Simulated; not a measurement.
# HgPd2, a composed functional: a self-consistent calculation at fixed positions

Program: an electronic-structure code (development build), plane waves with its own PAW datasets. The system is an isolated atom, molecule or cluster in a periodic box.

## Input

Lengths are in Å, energies in eV and positions fractional. Keys for the starting density, mixing and convergence are left out.

```yaml
crystal:
  lattice:
    - [11.913669, 0.0, 0.0]
    - [0.0, 11.913669, 0.0]
    - [0.0, 0.0, 11.913669]
  atoms:
    - { symbol: Hg, position: [0.5, 0.5, 0.5] }
    - { symbol: Pd, position: [0.328543644, 0.5, 0.352271443] }
    - { symbol: Pd, position: [0.5, 0.328543644, 0.352271443] }
kpoints:
  mp_grid: { grid: [1, 1, 1], shift: [0.0, 0.0, 0.0] }
magnetization:
  spin_polarized: false
scf:
  occupations: { method: cold, width: 0.0824 }
  lower_state_search: "off"
hamiltonian:
  pseudopotentials: { kind: paw }
  xc: { exchange: { rpw86: 0.63, pbe: 0.37 }, correlation: lda }
basis:
  ecutwfc: 420
```

## Result

- Free energy: -28062.7320 eV per cell, -9354.2440 eV per atom (its zero depends on the PAW datasets)
- Energy extrapolated to zero smearing: -28062.7320 eV per cell
- Valence electrons: 56
- k-points at the start of the run: 1
- Spin: not polarised

Electrons near each atom are the smooth valence density's integral over a sphere (radii in Å: Hg 1.40, Pd 1.40). The spheres may overlap, only waves up to 11 Å⁻¹ are summed, and the values aren't ionic charges.

| Atom | Electrons |
|---|---|
| Hg 1 | 18.49 |
| Pd 2 | 17.02 |
| Pd 3 | 17.02 |

Long-wave Fourier components of the smooth valence density, as its integral over the cell times exp(-iG·r), in electrons:

| h k l | d, Å | Re | Im |
|---|---|---|---|
| 0 0 1 | 11.914 | -40.3 | -28.0 |
| 0 1 0 | 11.914 | -45.1 | -15.4 |
| 1 0 0 | 11.914 | -45.1 | -15.4 |
| 0 1 1 | 8.424 | 21.7 | 29.0 |
| 0 1 -1 | 8.424 | 45.6 | -11.1 |
| 1 0 1 | 8.424 | 21.7 | 29.0 |
| 1 0 -1 | 8.424 | 45.6 | -11.1 |
| 1 1 0 | 8.424 | 34.8 | 29.9 |
| 1 -1 0 | 8.424 | 34.8 | 0.00 |
| 1 1 1 | 6.878 | -4.29 | -30.0 |
| 1 1 -1 | 6.878 | -50.6 | -4.88 |
| 1 -1 1 | 6.878 | -27.5 | -12.6 |
| 1 -1 -1 | 6.878 | -27.5 | 12.6 |
| 0 0 2 | 5.957 | 8.58 | 30.7 |

This state isn't known to be the ground state.
